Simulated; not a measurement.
# Fe2I4Ag2, LDA: a self-consistent calculation at fixed positions

Program: an electronic-structure code (development build), plane waves with its own PAW datasets. The cell is a known structure type with other elements put in, at an estimated volume. It was generated, and needn't be a real material.

## Input

Lengths are in Å, energies in eV and positions fractional. Keys for the starting density, mixing and convergence are left out.

```yaml
crystal:
  lattice:
    - [2.096539, 3.63131, 0.0]
    - [-2.096539, 3.63131, 0.0]
    - [0.0, 0.0, 17.102072]
  atoms:
    - { symbol: Fe, position: [0.0, 0.0, 0.0] }
    - { symbol: Fe, position: [0.0, 0.0, 0.5] }
    - { symbol: I, position: [0.3333, 0.3334, 0.0833] }
    - { symbol: I, position: [0.6666, 0.6667, 0.5833] }
    - { symbol: I, position: [0.3333, 0.3334, 0.4167] }
    - { symbol: I, position: [0.6667, 0.6667, 0.9167] }
    - { symbol: Ag, position: [0.3333, 0.3334, 0.25] }
    - { symbol: Ag, position: [0.6666, 0.6667, 0.75] }
kpoints:
  mp_grid: { grid: [5, 5, 1], shift: [0.0, 0.0, 0.0] }
magnetization:
  spin_polarized: false
scf:
  occupations: { method: fermi_dirac }
  lower_state_search: "off"
hamiltonian:
  pseudopotentials: { kind: paw }
  xc: lda
basis:
  ecutwfc: 420
```

## Result

- Free energy: -53174.3390 eV per cell, -6646.7924 eV per atom (its zero depends on the PAW datasets)
- Energy extrapolated to zero smearing: -53174.1606 eV per cell
- Valence electrons: 138
- k-points at the start of the run: 13
- Spin: not polarised

Electrons near each atom are the smooth valence density's integral over a sphere (radii in Å: Fe 1.40, I 1.40, Ag 1.40). The spheres may overlap, only waves up to 11 Å⁻¹ are summed, and the values aren't ionic charges.

| Atom | Electrons |
|---|---|
| Fe 1 | 15.33 |
| Fe 2 | 15.33 |
| I 3 | 15.05 |
| I 4 | 15.05 |
| I 5 | 15.05 |
| I 6 | 15.05 |
| Ag 7 | 17.87 |
| Ag 8 | 17.87 |

Long-wave Fourier components of the smooth valence density, as its integral over the cell times exp(-iG·r), in electrons:

| h k l | d, Å | Re | Im |
|---|---|---|---|
| 0 0 2 | 8.551 | 26.1 | 0.00 |
| 0 0 4 | 4.276 | 31.8 | 0.00 |
| 0 1 0 | 3.631 | -12.3 | 0.01 |
| 1 0 0 | 3.631 | -12.3 | -0.01 |
| 1 1 0 | 3.631 | -12.3 | 0.00 |
| 0 1 1 | 3.552 | -44.1 | 0.01 |
| 0 1 -1 | 3.552 | 44.1 | -0.01 |
| 1 0 1 | 3.552 | -44.1 | -0.01 |
| 1 0 -1 | 3.552 | 44.1 | 0.01 |
| 1 1 1 | 3.552 | 44.1 | 0.00 |
| 1 1 -1 | 3.552 | -44.1 | 0.01 |
| 0 1 2 | 3.342 | 26.8 | 0.00 |
| 0 1 -2 | 3.342 | 26.8 | 0.00 |
| 1 0 2 | 3.342 | 26.8 | 0.01 |

This state isn't known to be the ground state.
